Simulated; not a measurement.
# O8F2K4, a composed functional: a self-consistent calculation at fixed positions

Program: an electronic-structure code (development build), plane waves with its own PAW datasets. The cell is a known structure type with other elements put in, then strained and with its atoms displaced. It was generated, and needn't be a real material.

## Input

Lengths are in Å, energies in eV and positions fractional. Keys for the starting density, mixing and convergence are left out.

```yaml
crystal:
  lattice:
    - [-0.000362, 5.895647, -0.007718]
    - [6.016558, -2.948191, 0.035864]
    - [3.178804, 0.008397, -6.580036]
  atoms:
    - { symbol: O, position: [0.328452, 0.672313, 0.61661] }
    - { symbol: O, position: [0.662119, 0.328647, 0.37608] }
    - { symbol: F, position: [0.170884, 0.348579, 0.775216] }
    - { symbol: F, position: [0.81995, 0.651089, 0.223105] }
    - { symbol: O, position: [0.079966, 0.168872, 0.647439] }
    - { symbol: O, position: [0.913397, 0.830865, 0.348207] }
    - { symbol: O, position: [0.379099, 0.282999, 0.925152] }
    - { symbol: O, position: [0.09623, 0.717878, 0.077096] }
    - { symbol: O, position: [0.619395, 0.711618, 0.078744] }
    - { symbol: O, position: [0.901454, 0.28441, 0.93139] }
    - { symbol: K, position: [0.847646, 0.69061, 0.741998] }
    - { symbol: K, position: [0.152759, 0.30255, 0.260174] }
    - { symbol: K, position: [0.502596, 0.016057, 0.761256] }
    - { symbol: K, position: [0.485445, 0.982344, 0.227363] }
kpoints:
  mp_grid: { grid: [4, 4, 3], shift: [0.5, 0.5, 0.5] }
magnetization:
  spin_polarized: false
scf:
  occupations: { method: methfessel_paxton, width: 0.2053 }
  lower_state_search: "off"
hamiltonian:
  pseudopotentials: { kind: paw }
  xc: { exchange: { b88: 0.53, slater: 0.47 }, correlation: lyp }
basis:
  ecutwfc: 420
```

## Result

- Free energy: -12089.1050 eV per cell, -863.5075 eV per atom (its zero depends on the PAW datasets)
- Energy extrapolated to zero smearing: -12089.0937 eV per cell
- Valence electrons: 98
- k-points at the start of the run: 24
- Spin: not polarised

Electrons near each atom are the smooth valence density's integral over a sphere (radii in Å: O 0.95, F 0.96, K 1.40). The spheres may overlap, only waves up to 11 Å⁻¹ are summed, and the values aren't ionic charges.

| Atom | Electrons |
|---|---|
| O 1 | 5.27 |
| O 2 | 5.27 |
| F 3 | 6.41 |
| F 4 | 6.44 |
| O 5 | 5.29 |
| O 6 | 5.30 |
| O 7 | 5.27 |
| O 8 | 5.28 |
| O 9 | 5.30 |
| O 10 | 5.27 |
| K 11 | 7.86 |
| K 12 | 7.87 |
| K 13 | 7.85 |
| K 14 | 7.87 |

Long-wave Fourier components of the smooth valence density, as its integral over the cell times exp(-iG·r), in electrons:

| h k l | d, Å | Re | Im |
|---|---|---|---|
| 0 0 1 | 6.597 | 8.14 | -0.60 |
| 0 1 1 | 5.516 | 5.97 | -0.11 |
| 0 1 0 | 5.431 | -2.55 | -0.07 |
| 1 -1 0 | 5.184 | 4.36 | -0.70 |
| 1 0 0 | 5.179 | 4.62 | -0.34 |
| 1 0 1 | 4.559 | 8.45 | 0.75 |
| 1 -1 -1 | 4.550 | 8.31 | 0.36 |
| 1 -1 1 | 3.725 | -10.5 | -1.14 |
| 1 0 -1 | 3.716 | -11.0 | -0.08 |
| 0 1 2 | 3.586 | 14.4 | -1.05 |
| 0 1 -1 | 3.516 | -11.0 | -0.06 |
| 0 0 2 | 3.298 | -23.0 | -1.18 |
| 1 1 1 | 3.297 | -8.19 | -0.69 |
| 1 -2 -1 | 3.296 | -7.68 | -0.47 |

This state isn't known to be the ground state.
